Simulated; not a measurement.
# Se4Si2Tl2, PBE: a self-consistent calculation at fixed positions

Program: an electronic-structure code (development build), plane waves with its own PAW datasets. The cell is a known structure type with other elements put in, at an estimated volume. It was generated, and needn't be a real material.

## Input

Lengths are in Å, energies in eV and positions fractional. Keys for the starting density, mixing and convergence are left out.

```yaml
crystal:
  lattice:
    - [-3.939774, 3.939774, 3.353229]
    - [3.939774, -3.939774, 3.353229]
    - [3.939774, 3.939774, -3.353229]
  atoms:
    - { symbol: Se, position: [0.6731, 0.1731, 0.8462] }
    - { symbol: Se, position: [0.1731, 0.3269, 0.5] }
    - { symbol: Se, position: [0.3269, 0.8269, 0.1538] }
    - { symbol: Se, position: [0.8269, 0.6731, 0.5] }
    - { symbol: Si, position: [0.25, 0.25, 0.0] }
    - { symbol: Si, position: [0.75, 0.75, 0.0] }
    - { symbol: Tl, position: [0.75, 0.25, 0.5] }
    - { symbol: Tl, position: [0.25, 0.75, 0.5] }
kpoints:
  mp_grid: { grid: [4, 4, 3], shift: [0.0, 0.0, 0.0] }
magnetization:
  spin_polarized: false
scf:
  occupations: { method: methfessel_paxton, width: 0.1199 }
  lower_state_search: "off"
hamiltonian:
  pseudopotentials: { kind: paw }
  xc: pbe
basis:
  ecutwfc: 420
```

## Result

- Free energy: -46031.9114 eV per cell, -5753.9889 eV per atom (its zero depends on the PAW datasets)
- Energy extrapolated to zero smearing: -46031.9100 eV per cell
- Valence electrons: 98
- k-points at the start of the run: 17
- Spin: not polarised

Electrons near each atom are the smooth valence density's integral over a sphere (radii in Å: Se 1.40, Si 1.40, Tl 1.40). The spheres may overlap, only waves up to 11 Å⁻¹ are summed, and the values aren't ionic charges.

| Atom | Electrons |
|---|---|
| Se 1 | 15.00 |
| Se 2 | 15.00 |
| Se 3 | 15.00 |
| Se 4 | 15.00 |
| Si 5 | 2.48 |
| Si 6 | 2.48 |
| Tl 7 | 11.52 |
| Tl 8 | 11.52 |

Long-wave Fourier components of the smooth valence density, as its integral over the cell times exp(-iG·r), in electrons:

| h k l | d, Å | Re | Im |
|---|---|---|---|
| 0 0 1 | 5.572 | -27.9 | 0.00 |
| 1 -1 0 | 5.572 | -27.9 | 0.00 |
| 1 -1 -1 | 3.940 | -7.64 | 0.00 |
| 1 -1 1 | 3.940 | -7.64 | 0.00 |
| 1 1 -1 | 3.353 | 29.0 | 0.00 |
| 1 0 -2 | 3.119 | 32.5 | 0.00 |
| 1 -2 0 | 3.119 | -32.5 | 0.00 |
| 2 -1 -1 | 3.119 | -32.5 | 0.00 |
| 0 1 1 | 3.119 | 32.5 | 0.00 |
| 0 1 -2 | 3.119 | -32.5 | 0.00 |
| 1 0 1 | 3.119 | -32.5 | 0.00 |
| 1 -2 1 | 3.119 | 32.5 | 0.00 |
| 2 -1 0 | 3.119 | 32.5 | 0.00 |
| 1 1 -2 | 2.873 | 2.52 | 0.00 |

This state isn't known to be the ground state.
